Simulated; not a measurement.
# Cs2AgAuCl5, a composed functional: a self-consistent calculation at fixed positions

Program: an electronic-structure code (development build), plane waves with its own PAW datasets. The cell is a crystal's, with a point defect. It was generated, and needn't be a real material.

## Input

Lengths are in Å, energies in eV and positions fractional. Keys for the starting density, mixing and convergence are left out.

```yaml
crystal:
  lattice:
    - [-0.014174, 5.20291, 5.217222]
    - [5.085709, 0.064689, 5.138359]
    - [5.199251, 5.237588, -0.048852]
  atoms:
    - { symbol: Cs, position: [0.242769, 0.251263, 0.264226] }
    - { symbol: Cs, position: [0.757055, 0.761922, 0.737714] }
    - { symbol: Ag, position: [0.497692, 0.508522, 0.506648] }
    - { symbol: Au, position: [0.996804, 0.003916, 0.007513] }
    - { symbol: Cl, position: [0.758526, 0.255951, 0.242832] }
    - { symbol: Cl, position: [0.238902, 0.767208, 0.757589] }
    - { symbol: Cl, position: [0.758048, 0.235913, 0.758965] }
    - { symbol: Cl, position: [0.237022, 0.237649, 0.761591] }
    - { symbol: Cl, position: [0.752303, 0.752078, 0.253437] }
kpoints:
  mp_grid: { grid: [3, 3, 3], shift: [0.5, 0.0, 0.0] }
magnetization:
  spin_polarized: false
scf:
  occupations: { method: methfessel_paxton, width: 0.0307 }
  lower_state_search: "off"
hamiltonian:
  pseudopotentials: { kind: paw }
  xc:
    exchange: { pbe: { weight: 1.0, kappa: 0.712, mu: 0.1698 } }
    correlation: { pbe: { weight: 1.0, beta: 0.0825 } }
basis:
  ecutwfc: 420
```

## Result

- Free energy: -37171.2188 eV per cell, -4130.1354 eV per atom (its zero depends on the PAW datasets)
- Energy extrapolated to zero smearing: -37171.2184 eV per cell
- Valence electrons: 91
- k-points at the start of the run: 14
- Spin: not polarised

Electrons near each atom are the smooth valence density's integral over a sphere (radii in Å: Cs 1.40, Ag 1.40, Au 1.40, Cl 1.28). The spheres may overlap, only waves up to 11 Å⁻¹ are summed, and the values aren't ionic charges.

| Atom | Electrons |
|---|---|
| Cs 1 | 6.68 |
| Cs 2 | 6.68 |
| Ag 3 | 17.87 |
| Au 4 | 17.73 |
| Cl 5 | 6.19 |
| Cl 6 | 6.20 |
| Cl 7 | 6.23 |
| Cl 8 | 6.19 |
| Cl 9 | 6.18 |

Long-wave Fourier components of the smooth valence density, as its integral over the cell times exp(-iG·r), in electrons:

| h k l | d, Å | Re | Im |
|---|---|---|---|
| 0 0 1 | 6.057 | -0.20 | 6.02 |
| 1 0 0 | 6.003 | 1.88 | 6.21 |
| 1 1 1 | 5.981 | 0.94 | 6.59 |
| 0 1 0 | 5.882 | 1.61 | -5.56 |
| 1 1 0 | 5.201 | 25.9 | -1.47 |
| 1 0 1 | 5.187 | 37.1 | -0.35 |
| 0 1 1 | 5.148 | 25.7 | -1.28 |
| 1 0 -1 | 3.705 | 22.9 | 0.98 |
| 1 1 2 | 3.690 | 31.5 | -2.91 |
| 2 1 1 | 3.684 | 31.7 | -2.48 |
| 0 1 -1 | 3.662 | 31.5 | -2.08 |
| 1 -1 0 | 3.619 | 31.3 | 1.78 |
| 1 2 1 | 3.614 | 22.5 | -2.57 |
| 1 1 -1 | 3.154 | 0.19 | -3.38 |

This state isn't known to be the ground state.
